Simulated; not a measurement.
# Rh2Re4, a composed functional: a self-consistent calculation at fixed positions

Program: an electronic-structure code (development build), plane waves with its own PAW datasets. The cell is a known structure type with other elements put in, then strained and with its atoms displaced. It was generated, and needn't be a real material.

## Input

Lengths are in Å, energies in eV and positions fractional. Keys for the starting density, mixing and convergence are left out.

```yaml
crystal:
  lattice:
    - [-2.868674, 2.766939, 2.47491]
    - [2.772232, -2.750835, 2.347018]
    - [2.793406, 2.675566, -2.45661]
  atoms:
    - { symbol: Rh, position: [0.271215, 0.267732, 0.009089] }
    - { symbol: Rh, position: [0.737935, 0.72762, 0.001461] }
    - { symbol: Re, position: [0.648422, 0.134731, 0.807172] }
    - { symbol: Re, position: [0.157832, 0.35466, 0.497201] }
    - { symbol: Re, position: [0.347335, 0.849001, 0.181513] }
    - { symbol: Re, position: [0.839604, 0.645569, 0.515166] }
kpoints:
  mp_grid: { grid: [5, 5, 5], shift: [0.5, 0.0, 0.5] }
magnetization:
  spin_polarized: false
scf:
  occupations: { method: fermi_dirac }
  lower_state_search: "off"
hamiltonian:
  pseudopotentials: { kind: paw }
  xc: { exchange: { pbe: 0.23, slater: 0.77 }, correlation: pbesol }
basis:
  ecutwfc: 420
```

## Result

- Free energy: -55010.1735 eV per cell, -9168.3622 eV per atom (its zero depends on the PAW datasets)
- Energy extrapolated to zero smearing: -55010.1103 eV per cell
- Valence electrons: 94
- k-points at the start of the run: 63
- Spin: not polarised

Electrons near each atom are the smooth valence density's integral over a sphere (radii in Å: Rh 1.40, Re 1.40). The spheres may overlap, only waves up to 11 Å⁻¹ are summed, and the values aren't ionic charges.

| Atom | Electrons |
|---|---|
| Rh 1 | 18.14 |
| Rh 2 | 18.13 |
| Re 3 | 14.48 |
| Re 4 | 14.53 |
| Re 5 | 14.54 |
| Re 6 | 14.59 |

Long-wave Fourier components of the smooth valence density, as its integral over the cell times exp(-iG·r), in electrons:

| h k l | d, Å | Re | Im |
|---|---|---|---|
| 1 -1 0 | 3.943 | 11.7 | -0.26 |
| 0 0 1 | 3.837 | 12.6 | 0.24 |
| 1 0 -1 | 3.715 | -1.37 | -0.71 |
| 1 0 0 | 3.618 | -3.45 | 0.00 |
| 0 1 -1 | 3.597 | 0.90 | 0.23 |
| 0 1 0 | 3.572 | -2.83 | 0.59 |
| 1 -1 -1 | 2.780 | 8.95 | -0.11 |
| 1 -1 1 | 2.720 | 9.02 | -1.35 |
| 1 1 -1 | 2.409 | 7.95 | 0.61 |
| 2 -1 -1 | 2.257 | -18.3 | -0.20 |
| 2 -1 0 | 2.219 | 15.3 | 0.12 |
| 1 0 -2 | 2.212 | 14.6 | -0.24 |
| 1 -2 0 | 2.188 | -19.4 | 0.66 |
| 1 -2 1 | 2.178 | 12.6 | -0.37 |

This state isn't known to be the ground state.
